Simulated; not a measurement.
# KZn4P2Bi, PBE: a self-consistent calculation at fixed positions

Program: an electronic-structure code (development build), plane waves with its own PAW datasets. The cell is a crystal's, with a point defect. It was generated, and needn't be a real material.

## Input

Lengths are in Å, energies in eV and positions fractional. Keys for the starting density, mixing and convergence are left out.

```yaml
crystal:
  lattice:
    - [4.221456, -0.003481, 0.021117]
    - [-2.113742, 3.664867, -0.00629]
    - [0.061491, -2.428197, 11.957186]
  atoms:
    - { symbol: K, position: [0.521608, 0.991578, 0.492347] }
    - { symbol: Zn, position: [0.285616, 0.549608, 0.901592] }
    - { symbol: Zn, position: [0.709711, 0.431517, 0.085835] }
    - { symbol: Zn, position: [0.083053, 0.182007, 0.257579] }
    - { symbol: Zn, position: [0.93227, 0.777717, 0.743368] }
    - { symbol: P, position: [0.201158, 0.471712, 0.706483] }
    - { symbol: P, position: [0.776892, 0.529731, 0.300893] }
    - { symbol: Bi, position: [0.012549, 0.035179, 0.024228] }
kpoints:
  mp_grid: { grid: [5, 5, 2], shift: [0.5, 0.0, 0.0] }
magnetization:
  spin_polarized: false
scf:
  occupations: { method: methfessel_paxton, width: 0.1943 }
  lower_state_search: "off"
hamiltonian:
  pseudopotentials: { kind: paw }
  xc: pbe
basis:
  ecutwfc: 420
```

## Result

- Free energy: -28721.9650 eV per cell, -3590.2456 eV per atom (its zero depends on the PAW datasets)
- Energy extrapolated to zero smearing: -28721.9645 eV per cell
- Valence electrons: 82
- k-points at the start of the run: 26
- Spin: not polarised

Electrons near each atom are the smooth valence density's integral over a sphere (radii in Å: K 1.40, Zn 1.40, P 1.39, Bi 1.40). The spheres may overlap, only waves up to 11 Å⁻¹ are summed, and the values aren't ionic charges.

| Atom | Electrons |
|---|---|
| K 1 | 7.85 |
| Zn 2 | 11.27 |
| Zn 3 | 11.50 |
| Zn 4 | 11.26 |
| Zn 5 | 11.33 |
| P 6 | 4.63 |
| P 7 | 4.48 |
| Bi 8 | 13.20 |

Long-wave Fourier components of the smooth valence density, as its integral over the cell times exp(-iG·r), in electrons:

| h k l | d, Å | Re | Im |
|---|---|---|---|
| 0 0 1 | 11.960 | 21.3 | -1.78 |
| 0 0 2 | 5.980 | -0.13 | -1.87 |
| 0 0 3 | 3.986 | 7.09 | -6.10 |
| 0 1 -1 | 3.643 | 10.7 | 1.31 |
| 1 0 0 | 3.640 | 16.9 | -0.69 |
| 1 -1 0 | 3.639 | 13.6 | 0.30 |
| 1 -1 1 | 3.592 | 10.7 | -3.35 |
| 0 1 0 | 3.591 | -1.64 | -2.09 |
| 1 0 -1 | 3.575 | 4.32 | -0.84 |
| 1 0 1 | 3.396 | 15.4 | -1.59 |
| 0 1 -2 | 3.388 | 11.2 | -0.20 |
| 1 -1 -1 | 3.380 | 13.0 | 3.37 |
| 1 -1 2 | 3.271 | -24.2 | 0.97 |
| 0 1 1 | 3.266 | -29.3 | -7.57 |

This state isn't known to be the ground state.
